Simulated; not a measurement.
# Ga12N11, r2SCAN: a self-consistent calculation at fixed positions

Program: an electronic-structure code (development build), plane waves with its own PAW datasets. The cell is a crystal's, with a point defect. It was generated, and needn't be a real material.

## Input

Lengths are in Å, energies in eV and positions fractional. Keys for the starting density, mixing and convergence are left out.

```yaml
crystal:
  lattice:
    - [0.0, 4.50219125, 4.50219125]
    - [4.50219125, 0.0, 4.50219125]
    - [6.75328687, 6.75328687, 0.0]
  atoms:
    - { symbol: Ga, position: [0.0, 0.0, 0.0] }
    - { symbol: Ga, position: [0.0, 0.0, 0.333333333] }
    - { symbol: Ga, position: [0.0, 0.0, 0.666666667] }
    - { symbol: Ga, position: [0.0, 0.5, 0.0] }
    - { symbol: Ga, position: [0.0, 0.5, 0.333333333] }
    - { symbol: Ga, position: [0.021245185, 0.492918272, 0.661945515], spin: 1.0 }
    - { symbol: Ga, position: [0.5, 0.0, 0.0] }
    - { symbol: Ga, position: [0.5, 0.0, 0.333333333] }
    - { symbol: Ga, position: [0.492918272, 0.021245185, 0.661945515], spin: -1.0 }
    - { symbol: Ga, position: [0.492918272, 0.492918272, 0.014163456], spin: -1.0 }
    - { symbol: Ga, position: [0.5, 0.5, 0.333333333] }
    - { symbol: Ga, position: [0.492918272, 0.492918272, 0.661945515], spin: -1.0 }
    - { symbol: "N", position: [0.125, 0.125, 0.083333333] }
    - { symbol: "N", position: [0.125, 0.125, 0.416666667] }
    - { symbol: "N", position: [0.125, 0.125, 0.75] }
    - { symbol: "N", position: [0.125, 0.625, 0.083333333] }
    - { symbol: "N", position: [0.125, 0.625, 0.416666667] }
    - { symbol: "N", position: [0.125, 0.625, 0.75] }
    - { symbol: "N", position: [0.625, 0.125, 0.083333333] }
    - { symbol: "N", position: [0.625, 0.125, 0.416666667] }
    - { symbol: "N", position: [0.625, 0.125, 0.75] }
    - { symbol: "N", position: [0.625, 0.625, 0.083333333] }
    - { symbol: "N", position: [0.625, 0.625, 0.416666667] }
kpoints:
  mp_grid: { grid: [4, 4, 3], shift: [0.0, 0.0, 0.0] }
magnetization:
  spin_polarized: true
scf:
  occupations: { method: fermi_dirac }
hamiltonian:
  pseudopotentials: { kind: paw }
  xc: r2scan
basis:
  ecutwfc: 500
```

## Result

- Free energy: -49727.1653 eV per cell, -2162.0507 eV per atom (its zero depends on the PAW datasets)
- Energy extrapolated to zero smearing: -49727.1187 eV per cell
- Valence electrons: 211
- k-points at the start of the run: 26
- Spin: collinear, with every site's spin moment under 0.01 μB

Electrons near each atom are the smooth valence density's integral over a sphere (radii in Å: Ga 1.40, N 1.02). The spheres may overlap, only waves up to 11 Å⁻¹ are summed, and the values aren't ionic charges.

| Atom | Electrons |
|---|---|
| Ga 1 | 12.96 |
| Ga 2 | 12.97 |
| Ga 3 | 12.95 |
| Ga 4 | 12.97 |
| Ga 5 | 12.98 |
| Ga 6 | 12.80 |
| Ga 7 | 12.97 |
| Ga 8 | 12.98 |
| Ga 9 | 12.80 |
| Ga 10 | 12.77 |
| Ga 11 | 13.01 |
| Ga 12 | 12.80 |
| N 13 | 5.03 |
| N 14 | 5.04 |
| N 15 | 5.05 |
| N 16 | 5.04 |
| N 17 | 5.05 |
| N 18 | 5.05 |
| N 19 | 5.04 |
| N 20 | 5.05 |
| N 21 | 5.05 |
| N 22 | 5.04 |
| N 23 | 5.05 |

Long-wave Fourier components of the smooth valence density, as its integral over the cell times exp(-iG·r), in electrons:

| h k l | d, Å | Re | Im |
|---|---|---|---|
| 0 0 1 | 7.798 | -0.97 | -6.29 |
| 1 1 1 | 5.514 | -6.72 | -1.37 |
| 0 1 0 | 5.199 | 3.02 | -6.04 |
| 1 0 0 | 5.199 | 3.02 | -6.04 |
| 0 1 1 | 5.199 | 5.50 | 4.95 |
| 1 0 1 | 5.199 | 5.50 | 4.95 |
| 1 1 0 | 4.502 | -0.01 | 7.90 |
| 1 1 2 | 4.502 | 1.91 | -6.14 |
| 0 0 2 | 3.899 | 5.36 | -2.63 |
| 0 1 -1 | 3.783 | -4.27 | -3.02 |
| 1 0 -1 | 3.783 | -4.27 | -3.02 |
| 0 1 2 | 3.783 | -5.10 | 5.39 |
| 1 0 2 | 3.783 | -5.10 | 5.39 |
| 1 -1 0 | 3.183 | -3.32 | 0.00 |

This state isn't known to be the ground state.
